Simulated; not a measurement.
# CdSn, PBE: a self-consistent calculation at fixed positions

Program: an electronic-structure code (development build), plane waves with its own PAW datasets. The cell is a known structure type with other elements put in, at an estimated volume. It was generated, and needn't be a real material.

## Input

Lengths are in Å, energies in eV and positions fractional. Keys for the starting density, mixing and convergence are left out.

```yaml
crystal:
  lattice:
    - [1.899799, 3.290543, 0.0]
    - [-1.899799, 3.290543, 0.0]
    - [0.0, 0.0, 3.714277]
  atoms:
    - { symbol: Cd, position: [0.0, 0.0, 0.0] }
    - { symbol: Sn, position: [0.6667, 0.6666, 0.5] }
kpoints:
  mp_grid: { grid: [6, 6, 5], shift: [0.0, 0.0, 0.5] }
magnetization:
  spin_polarized: false
scf:
  occupations: { method: fermi_dirac }
  lower_state_search: "off"
hamiltonian:
  pseudopotentials: { kind: paw }
  xc: pbe
basis:
  ecutwfc: 420
```

## Result

- Free energy: -14278.0575 eV per cell, -7139.0287 eV per atom (its zero depends on the PAW datasets)
- Energy extrapolated to zero smearing: -14278.0473 eV per cell
- Valence electrons: 34
- k-points at the start of the run: 39
- Spin: not polarised

Electrons near each atom are the smooth valence density's integral over a sphere (radii in Å: Cd 1.40, Sn 1.40). The spheres may overlap, only waves up to 11 Å⁻¹ are summed, and the values aren't ionic charges.

| Atom | Electrons |
|---|---|
| Cd 1 | 18.88 |
| Sn 2 | 12.29 |

Long-wave Fourier components of the smooth valence density, as its integral over the cell times exp(-iG·r), in electrons:

| h k l | d, Å | Re | Im |
|---|---|---|---|
| 0 0 1 | 3.714 | 5.65 | 0.00 |
| 0 1 0 | 3.291 | 9.85 | 7.58 |
| 1 1 0 | 3.291 | 9.86 | -7.58 |
| 1 0 0 | 3.291 | 9.86 | 7.58 |
| 0 1 1 | 2.463 | 14.8 | -5.80 |
| 0 1 -1 | 2.463 | 14.8 | -5.80 |
| 1 0 1 | 2.463 | 14.8 | -5.80 |
| 1 0 -1 | 2.463 | 14.8 | -5.80 |
| 1 1 1 | 2.463 | 14.8 | 5.80 |
| 1 1 -1 | 2.463 | 14.8 | 5.80 |
| 1 2 0 | 1.900 | 13.5 | 0.00 |
| 1 -1 0 | 1.900 | 13.5 | 0.00 |
| 2 1 0 | 1.900 | 13.5 | 0.00 |
| 0 0 2 | 1.857 | 13.0 | 0.00 |

This state isn't known to be the ground state.
